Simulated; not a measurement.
# Sc2Tl2Se4, PBE: a self-consistent calculation at fixed positions

Program: an electronic-structure code (development build), plane waves with its own PAW datasets. The cell is a known structure type with other elements put in, then strained and with its atoms displaced. It was generated, and needn't be a real material.

## Input

Lengths are in Å, energies in eV and positions fractional. Keys for the starting density, mixing and convergence are left out.

```yaml
crystal:
  lattice:
    - [-3.855384, 3.91555, 3.327011]
    - [3.869388, -3.866122, 3.285235]
    - [3.903448, 3.914187, -3.268719]
  atoms:
    - { symbol: Sc, position: [0.74772, 0.2479, 0.497397] }
    - { symbol: Sc, position: [0.228439, 0.745328, 0.482394] }
    - { symbol: Tl, position: [0.219319, 0.276331, 0.009415] }
    - { symbol: Tl, position: [0.787476, 0.746222, 0.985446] }
    - { symbol: Se, position: [0.671994, 0.168813, 0.853288] }
    - { symbol: Se, position: [0.131865, 0.31857, 0.503326] }
    - { symbol: Se, position: [0.342054, 0.856097, 0.1739] }
    - { symbol: Se, position: [0.79902, 0.640147, 0.501553] }
kpoints:
  mp_grid: { grid: [4, 4, 3], shift: [0.5, 0.5, 0.0] }
magnetization:
  spin_polarized: false
scf:
  occupations: { method: gaussian, width: 0.0186 }
  lower_state_search: "off"
hamiltonian:
  pseudopotentials: { kind: paw }
  xc: pbe
basis:
  ecutwfc: 420
```

## Result

- Free energy: -49043.4992 eV per cell, -6130.4374 eV per atom (its zero depends on the PAW datasets)
- Energy extrapolated to zero smearing: -49043.4992 eV per cell
- Valence electrons: 112
- k-points at the start of the run: 24
- Spin: not polarised

Electrons near each atom are the smooth valence density's integral over a sphere (radii in Å: Sc 1.40, Tl 1.40, Se 1.40). The spheres may overlap, only waves up to 11 Å⁻¹ are summed, and the values aren't ionic charges.

| Atom | Electrons |
|---|---|
| Sc 1 | 10.09 |
| Sc 2 | 9.69 |
| Tl 3 | 11.20 |
| Tl 4 | 11.21 |
| Se 5 | 15.08 |
| Se 6 | 15.24 |
| Se 7 | 15.22 |
| Se 8 | 15.20 |

Long-wave Fourier components of the smooth valence density, as the integral over the cell of the density times exp(-iG·r), in electrons:

| h k l | d, Å | Re | Im |
|---|---|---|---|
| 0 0 1 | 5.550 | -10.2 | -1.65 |
| 1 -1 0 | 5.482 | -13.0 | 0.22 |
| 1 0 0 | 5.089 | 4.79 | 3.71 |
| 0 1 0 | 5.046 | -1.31 | -3.06 |
| 1 0 -1 | 5.026 | 4.44 | -3.00 |
| 0 1 -1 | 5.015 | 2.14 | 2.17 |
| 1 -1 1 | 3.914 | 5.60 | 2.75 |
| 1 -1 -1 | 3.886 | 7.63 | -2.25 |
| 1 1 -1 | 3.306 | 16.5 | 8.55 |
| 1 0 1 | 3.122 | -32.7 | 0.41 |
| 0 1 1 | 3.105 | 32.4 | -2.03 |
| 2 -1 0 | 3.093 | 37.3 | 6.63 |
| 0 1 -2 | 3.083 | -31.6 | -4.21 |
| 1 0 -2 | 3.079 | 37.7 | 5.46 |

This state isn't known to be the ground state.
